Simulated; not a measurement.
# P3Ni6, r2SCAN +U: a self-consistent calculation at fixed positions

Program: an electronic-structure code (development build), plane waves with its own PAW datasets. The cell matches entry 1537576 of the Crystallography Open Database, at 1.042 times its volume per atom.

## Input

Lengths are in Å, energies in eV and positions fractional. Keys for the starting density, mixing and convergence are left out.

```yaml
crystal:
  lattice:
    - [5.93927127, 0.0, 0.0]
    - [-2.96963564, 5.14355692, 0.0]
    - [0.0, 0.0, 3.42833512]
  atoms:
    - { symbol: P, position: [0.3333, 0.6667, 0.0] }
    - { symbol: P, position: [0.6667, 0.3333, 0.0] }
    - { symbol: Ni, position: [0.2575, 0.0, 0.0] }
    - { symbol: Ni, position: [0.7425, 0.7425, 0.0] }
    - { symbol: Ni, position: [0.0, 0.2575, 0.0] }
    - { symbol: Ni, position: [0.5957, 0.0, 0.5] }
    - { symbol: Ni, position: [0.4043, 0.4043, 0.5] }
    - { symbol: Ni, position: [0.0, 0.5957, 0.5] }
    - { symbol: P, position: [0.0, 0.0, 0.5] }
kpoints:
  mp_grid: { grid: [4, 4, 5], shift: [0.0, 0.0, 0.5] }
magnetization:
  spin_polarized: false
scf:
  occupations: { method: fermi_dirac }
  lower_state_search: "off"
hamiltonian:
  pseudopotentials: { kind: paw }
  xc: r2scan
  hubbard:
    projectors: all-electron-ortho-atomic
    sites: [{ species: Ni, l: d, u_eff: 3.3 }]
basis:
  ecutwfc: 500
```

## Result

- Free energy: -37344.3663 eV per cell, -4149.3740 eV per atom (its zero depends on the PAW datasets)
- Energy extrapolated to zero smearing: -37344.2943 eV per cell
- Valence electrons: 123
- k-points at the start of the run: 21
- Spin: not polarised

Electrons near each atom are the smooth valence density's integral over a sphere (radii in Å: P 1.39, Ni 1.38). The spheres may overlap, only waves up to 11 Å⁻¹ are summed, and the values aren't ionic charges.

| Atom | Electrons |
|---|---|
| P 1 | 4.98 |
| P 2 | 4.98 |
| Ni 3 | 18.25 |
| Ni 4 | 18.25 |
| Ni 5 | 18.25 |
| Ni 6 | 17.78 |
| Ni 7 | 17.78 |
| Ni 8 | 17.78 |
| P 9 | 5.09 |

Eigenvalues of the Hubbard occupation matrices (for one spin):

- Ni 3 3d: 0.84 0.85 0.91 0.94 0.95
- Ni 4 3d: 0.84 0.85 0.91 0.94 0.95
- Ni 5 3d: 0.84 0.85 0.91 0.94 0.95
- Ni 6 3d: 0.79 0.88 0.90 0.95 0.98
- Ni 7 3d: 0.79 0.88 0.90 0.95 0.98
- Ni 8 3d: 0.79 0.88 0.90 0.95 0.98

Long-wave Fourier components of the smooth valence density, as its integral over the cell times exp(-iG·r), in electrons:

| h k l | d, Å | Re | Im |
|---|---|---|---|
| 1 -1 0 | 5.144 | 4.16 | 0.00 |
| 1 0 0 | 5.144 | 4.16 | 0.00 |
| 0 1 0 | 5.144 | 4.16 | 0.00 |
| 0 0 1 | 3.428 | 2.25 | 0.00 |
| 2 -1 0 | 2.970 | -27.3 | 0.39 |
| 1 -2 0 | 2.970 | -27.3 | -0.39 |
| 1 1 0 | 2.970 | -27.3 | -0.39 |
| 1 -1 1 | 2.853 | 17.7 | 0.00 |
| 1 -1 -1 | 2.853 | 17.7 | 0.00 |
| 0 1 1 | 2.853 | 17.7 | 0.00 |
| 0 1 -1 | 2.853 | 17.7 | 0.00 |
| 1 0 1 | 2.853 | 17.7 | 0.00 |
| 1 0 -1 | 2.853 | 17.7 | 0.00 |
| 2 -2 0 | 2.572 | 9.15 | 0.00 |

This state isn't known to be the ground state.
